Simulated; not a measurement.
# Ir2B6, PBE: a self-consistent calculation at fixed positions

Program: an electronic-structure code (development build), plane waves with its own PAW datasets. The cell is a known structure type with other elements put in, at an estimated volume. It was generated, and needn't be a real material.

## Input

Lengths are in Å, energies in eV and positions fractional. Keys for the starting density, mixing and convergence are left out.

```yaml
crystal:
  lattice:
    - [2.58225084, 0.0, 0.0]
    - [1.29112592, -3.68515061, 0.0]
    - [0.0, 0.0, -6.80064043]
  atoms:
    - { symbol: Ir, position: [0.2357, 0.5286, 0.636], spin: 1, spin_axis: [-0.39962, 0.85005, 0.34311] }
    - { symbol: Ir, position: [0.7643, 0.4714, 0.136], spin: 1, spin_axis: [0.92891, -0.21783, 0.29946] }
    - { symbol: B, position: [0.636, 0.728, 0.419] }
    - { symbol: B, position: [0.364, 0.272, 0.919] }
    - { symbol: B, position: [0.9507, 0.0986, 0.642] }
    - { symbol: B, position: [0.0493, 0.9014, 0.142] }
    - { symbol: B, position: [0.6329, 0.7342, 0.841] }
    - { symbol: B, position: [0.3671, 0.2658, 0.341] }
kpoints:
  mp_grid: { grid: [7, 5, 3], shift: [0.5, 0.5, 0.5] }
magnetization:
  noncollinear: true
  spin_orbit: false
scf:
  occupations: { method: fermi_dirac }
hamiltonian:
  pseudopotentials: { kind: paw }
  xc: pbe
basis:
  ecutwfc: 420
```

## Result

- Free energy: -24799.6025 eV per cell, -3099.9503 eV per atom (its zero depends on the PAW datasets)
- Energy extrapolated to zero smearing: -24799.5679 eV per cell
- Valence electrons: 52
- k-points at the start of the run: 36
- Spin: spinor wavefunctions, with every site's spin moment under 0.01 μB

Electrons near each atom are the smooth valence density's integral over a sphere (radii in Å: Ir 1.40, B 1.15). The spheres may overlap, only waves up to 11 Å⁻¹ are summed, and the values aren't ionic charges.

| Atom | Electrons |
|---|---|
| Ir 1 | 17.45 |
| Ir 2 | 17.45 |
| B 3 | 3.21 |
| B 4 | 3.21 |
| B 5 | 3.18 |
| B 6 | 3.18 |
| B 7 | 3.26 |
| B 8 | 3.26 |

Long-wave Fourier components of the smooth valence density, as its integral over the cell times exp(-iG·r), in electrons:

| h k l | d, Å | Re | Im |
|---|---|---|---|
| 0 1 0 | 3.685 | -21.0 | 0.00 |
| 0 0 2 | 3.400 | -3.36 | -19.3 |
| 0 1 1 | 3.240 | -2.61 | -2.41 |
| 0 1 -1 | 3.240 | 2.61 | -2.41 |
| 0 1 2 | 2.499 | 1.84 | 13.9 |
| 0 1 -2 | 2.499 | 1.84 | -13.9 |
| 1 1 0 | 2.437 | 0.57 | 0.00 |
| 1 0 0 | 2.437 | 0.57 | 0.00 |
| 1 0 1 | 2.294 | 10.0 | 8.70 |
| 1 0 -1 | 2.294 | -10.0 | 8.70 |
| 1 1 1 | 2.294 | -10.0 | -8.70 |
| 1 1 -1 | 2.294 | 10.0 | -8.70 |
| 1 1 2 | 1.981 | -0.38 | -3.01 |
| 1 1 -2 | 1.981 | -0.38 | 3.01 |

This state isn't known to be the ground state.
